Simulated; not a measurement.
# SiO2H, a composed functional: a self-consistent calculation at fixed positions

Program: an electronic-structure code (development build), plane waves with its own PAW datasets. The cell is a known structure type with other elements put in, then strained and with its atoms displaced. It was generated, and needn't be a real material.

## Input

Lengths are in Å, energies in eV and positions fractional. Keys for the starting density, mixing and convergence are left out.

```yaml
crystal:
  lattice:
    - [3.086542, 0.020109, -0.00915]
    - [-1.525857, 2.692555, 0.016872]
    - [-0.025382, -1.780362, 4.584385]
  atoms:
    - { symbol: Si, position: [0.994198, 0.975937, 0.019706] }
    - { symbol: O, position: [0.635938, 0.219254, 0.796831] }
    - { symbol: O, position: [0.407652, 0.858837, 0.257582] }
    - { symbol: H, position: [0.52827, 0.983958, 0.4615] }
kpoints:
  mp_grid: { grid: [7, 7, 4], shift: [0.5, 0.5, 0.0] }
magnetization:
  spin_polarized: false
scf:
  occupations: { method: fermi_dirac }
  lower_state_search: "off"
hamiltonian:
  pseudopotentials: { kind: paw }
  xc: { exchange: { pbe: 0.49, b88: 0.51 }, correlation: pbesol }
basis:
  ecutwfc: 420
```

## Result

- Free energy: -1793.2259 eV per cell, -448.3065 eV per atom (its zero depends on the PAW datasets)
- Energy extrapolated to zero smearing: -1793.1985 eV per cell
- Valence electrons: 17
- k-points at the start of the run: 99
- Spin: not polarised

Electrons near each atom are the smooth valence density's integral over a sphere (radii in Å: Si 1.40, O 0.95, H 0.66). The spheres may overlap, only waves up to 11 Å⁻¹ are summed, and the values aren't ionic charges.

| Atom | Electrons |
|---|---|
| Si 1 | 3.61 |
| O 2 | 5.67 |
| O 3 | 5.90 |
| H 4 | 1.11 |

Long-wave Fourier components of the smooth valence density, as its integral over the cell times exp(-iG·r), in electrons:

| h k l | d, Å | Re | Im |
|---|---|---|---|
| 0 0 1 | 4.592 | 2.70 | -0.63 |
| 0 1 -1 | 2.647 | -6.75 | 0.70 |
| 1 0 0 | 2.645 | -5.93 | 0.93 |
| 1 -1 0 | 2.622 | -7.22 | -0.73 |
| 0 1 0 | 2.524 | 4.16 | -0.77 |
| 1 0 -1 | 2.510 | 5.27 | 0.04 |
| 1 -1 1 | 2.478 | 3.13 | -0.22 |
| 0 0 2 | 2.296 | -5.94 | 2.41 |
| 1 0 1 | 2.122 | -4.14 | 1.56 |
| 1 -1 -1 | 2.118 | -2.75 | -1.13 |
| 0 1 -2 | 2.117 | -3.64 | -0.53 |
| 0 1 1 | 1.938 | 4.79 | -2.42 |
| 1 0 -2 | 1.927 | 4.83 | 1.30 |
| 1 -1 2 | 1.906 | 5.17 | -1.41 |

This state isn't known to be the ground state.
